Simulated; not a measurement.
# K2Al2F8, PBEsol: a self-consistent calculation at fixed positions

Program: an electronic-structure code (development build), plane waves with its own PAW datasets. The cell matches entry 1000166 of the Crystallography Open Database, at 0.987 times its volume per atom.

## Input

Lengths are in Å, energies in eV and positions fractional. Keys for the starting density, mixing and convergence are left out.

```yaml
crystal:
  lattice:
    - [5.02048802, 0.0, 0.0]
    - [0.0, 5.02048802, 0.0]
    - [0.0, 0.0, 6.13648387]
  atoms:
    - { symbol: K, position: [0.0, 0.5, 0.5] }
    - { symbol: K, position: [0.5, 0.0, 0.5] }
    - { symbol: Al, position: [0.0, 0.0, 0.0] }
    - { symbol: Al, position: [0.5, 0.5, 0.0] }
    - { symbol: F, position: [0.2989, 0.7989, 0.0] }
    - { symbol: F, position: [0.2011, 0.2989, 0.0] }
    - { symbol: F, position: [0.7011, 0.2011, 0.0] }
    - { symbol: F, position: [0.7989, 0.7011, 0.0] }
    - { symbol: F, position: [0.0, 0.0, 0.2842] }
    - { symbol: F, position: [0.5, 0.5, 0.7158] }
    - { symbol: F, position: [0.0, 0.0, 0.7158] }
    - { symbol: F, position: [0.5, 0.5, 0.2842] }
kpoints:
  mp_grid: { grid: [4, 4, 3], shift: [0.0, 0.0, 0.0] }
magnetization:
  spin_polarized: false
scf:
  occupations: { method: fermi_dirac }
  lower_state_search: "off"
hamiltonian:
  pseudopotentials: { kind: paw }
  xc: pbesol
basis:
  ecutwfc: 420
```

## Result

- Free energy: -10502.5858 eV per cell, -875.2155 eV per atom (its zero depends on the PAW datasets)
- Energy extrapolated to zero smearing: -10502.5858 eV per cell
- Valence electrons: 80
- k-points at the start of the run: 12
- Spin: not polarised

Electrons near each atom are the smooth valence density's integral over a sphere (radii in Å: K 1.40, Al 1.40, F 0.96). The spheres may overlap, only waves up to 11 Å⁻¹ are summed, and the values aren't ionic charges.

| Atom | Electrons |
|---|---|
| K 1 | 7.81 |
| K 2 | 7.81 |
| Al 3 | 5.10 |
| Al 4 | 5.10 |
| F 5 | 6.82 |
| F 6 | 6.82 |
| F 7 | 6.82 |
| F 8 | 6.82 |
| F 9 | 6.77 |
| F 10 | 6.77 |
| F 11 | 6.77 |
| F 12 | 6.77 |

Long-wave Fourier components of the smooth valence density, as its integral over the cell times exp(-iG·r), in electrons:

| h k l | d, Å | Re | Im |
|---|---|---|---|
| 0 0 1 | 6.136 | 9.59 | 0.00 |
| 1 1 0 | 3.550 | 11.6 | 0.00 |
| 1 -1 0 | 3.550 | 11.6 | 0.00 |
| 1 1 1 | 3.073 | 4.38 | 0.00 |
| 1 1 -1 | 3.073 | 4.38 | 0.00 |
| 1 -1 1 | 3.073 | 4.38 | 0.00 |
| 1 -1 -1 | 3.073 | 4.38 | 0.00 |
| 0 0 2 | 3.068 | 13.0 | 0.00 |
| 0 2 0 | 2.510 | 12.3 | 0.00 |
| 2 0 0 | 2.510 | 12.3 | 0.00 |
| 0 2 1 | 2.323 | -26.5 | 0.00 |
| 0 2 -1 | 2.323 | -26.5 | 0.00 |
| 2 0 1 | 2.323 | -26.5 | 0.00 |
| 2 0 -1 | 2.323 | -26.5 | 0.00 |

This state isn't known to be the ground state.
